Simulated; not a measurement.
# Zn2Pd2, PBE: a self-consistent calculation at fixed positions

Program: an electronic-structure code (development build), plane waves with its own PAW datasets. The cell is strained, with displaced atoms. It was generated, and needn't be a real material.

## Input

Lengths are in Å, energies in eV and positions fractional. Keys for the starting density, mixing and convergence are left out.

```yaml
crystal:
  lattice:
    - [3.920926, -0.05271, -0.054204]
    - [-0.05271, 4.026487, 0.051398]
    - [-0.044236, 0.041946, 3.264915]
  atoms:
    - { symbol: Zn, position: [0.004836, 0.516801, 0.565722] }
    - { symbol: Zn, position: [0.430409, 0.048147, 0.550991] }
    - { symbol: Pd, position: [0.009706, 0.940924, 0.01964] }
    - { symbol: Pd, position: [0.499272, 0.534012, 0.971774] }
kpoints:
  mp_grid: { grid: [5, 5, 6], shift: [0.5, 0.5, 0.5] }
magnetization:
  spin_polarized: false
scf:
  occupations: { method: fermi_dirac }
  lower_state_search: "off"
hamiltonian:
  pseudopotentials: { kind: paw }
  xc: pbe
basis:
  ecutwfc: 420
```

## Result

- Free energy: -20584.0355 eV per cell, -5146.0089 eV per atom (its zero depends on the PAW datasets)
- Energy extrapolated to zero smearing: -20584.0237 eV per cell
- Valence electrons: 60
- k-points at the start of the run: 75
- Spin: not polarised

Electrons near each atom are the smooth valence density's integral over a sphere (radii in Å: Zn 1.40, Pd 1.40). The spheres may overlap, only waves up to 11 Å⁻¹ are summed, and the values aren't ionic charges.

| Atom | Electrons |
|---|---|
| Zn 1 | 12.01 |
| Zn 2 | 11.90 |
| Pd 3 | 17.75 |
| Pd 4 | 17.69 |

Long-wave Fourier components of the smooth valence density, as its integral over the cell times exp(-iG·r), in electrons:

| h k l | d, Å | Re | Im |
|---|---|---|---|
| 0 1 0 | 4.024 | -1.03 | 6.20 |
| 1 0 0 | 3.919 | 0.87 | -5.28 |
| 0 0 1 | 3.263 | 8.10 | 7.03 |
| 1 -1 0 | 2.845 | 6.81 | -8.44 |
| 1 1 0 | 2.772 | 5.08 | 1.08 |
| 0 1 1 | 2.566 | 0.13 | 3.50 |
| 1 0 -1 | 2.542 | -1.40 | 4.74 |
| 0 1 -1 | 2.504 | -0.78 | 10.6 |
| 1 0 1 | 2.475 | 0.69 | 0.52 |
| 1 -1 -1 | 2.185 | 25.6 | 6.94 |
| 1 1 -1 | 2.114 | 27.0 | 5.08 |
| 1 1 1 | 2.111 | 28.0 | -3.45 |
| 1 -1 1 | 2.106 | 26.4 | -0.62 |
| 0 2 0 | 2.012 | 23.8 | -3.02 |

This state isn't known to be the ground state.
